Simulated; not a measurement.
# PbCdLi2, PBE: a self-consistent calculation at fixed positions

Program: an electronic-structure code (development build), plane waves with its own PAW datasets. The cell is strained, with displaced atoms. It was generated, and needn't be a real material.

## Input

Lengths are in Å, energies in eV and positions fractional. Keys for the starting density, mixing and convergence are left out.

```yaml
crystal:
  lattice:
    - [-0.016577, 3.330732, 3.395219]
    - [3.206145, 0.057395, 3.321247]
    - [3.17757, 3.228186, 0.085969]
  atoms:
    - { symbol: Pb, position: [0.532045, 0.48311, 0.517071] }
    - { symbol: Cd, position: [0.051365, 0.009612, 0.017288] }
    - { symbol: Li, position: [0.231035, 0.232877, 0.261478] }
    - { symbol: Li, position: [0.724102, 0.773915, 0.79352] }
kpoints:
  mp_grid: { grid: [5, 5, 5], shift: [0.5, 0.5, 0.0] }
magnetization:
  spin_polarized: false
scf:
  occupations: { method: fermi_dirac }
  lower_state_search: "off"
hamiltonian:
  pseudopotentials: { kind: paw }
  xc: pbe
basis:
  ecutwfc: 420
```

## Result

- Free energy: -20570.8294 eV per cell, -5142.7074 eV per atom (its zero depends on the PAW datasets)
- Energy extrapolated to zero smearing: -20570.8080 eV per cell
- Valence electrons: 40
- k-points at the start of the run: 63
- Spin: not polarised

Electrons near each atom are the smooth valence density's integral over a sphere (radii in Å: Pb 1.40, Cd 1.40, Li 1.40). The spheres may overlap, only waves up to 11 Å⁻¹ are summed, and the values aren't ionic charges.

| Atom | Electrons |
|---|---|
| Pb 1 | 12.19 |
| Cd 2 | 18.82 |
| Li 3 | 2.99 |
| Li 4 | 2.97 |

Long-wave Fourier components of the smooth valence density, as its integral over the cell times exp(-iG·r), in electrons:

| h k l | d, Å | Re | Im |
|---|---|---|---|
| 1 0 0 | 3.830 | 5.41 | -3.06 |
| 1 1 1 | 3.804 | 3.58 | -5.37 |
| 0 1 0 | 3.719 | 6.69 | -1.90 |
| 0 0 1 | 3.675 | 6.51 | -0.75 |
| 1 1 0 | 3.312 | 17.6 | -6.63 |
| 1 0 1 | 3.248 | 16.7 | -8.28 |
| 0 1 1 | 3.200 | 18.1 | -1.64 |
| 2 1 1 | 2.378 | 15.9 | -10.0 |
| 1 2 1 | 2.306 | 17.5 | -6.40 |
| 1 0 -1 | 2.297 | 18.7 | -1.81 |
| 1 -1 0 | 2.296 | 18.5 | -3.88 |
| 0 1 -1 | 2.264 | 18.7 | 2.07 |
| 1 1 2 | 2.263 | 16.6 | -8.24 |
| 2 1 0 | 2.015 | 2.74 | -4.84 |

This state isn't known to be the ground state.
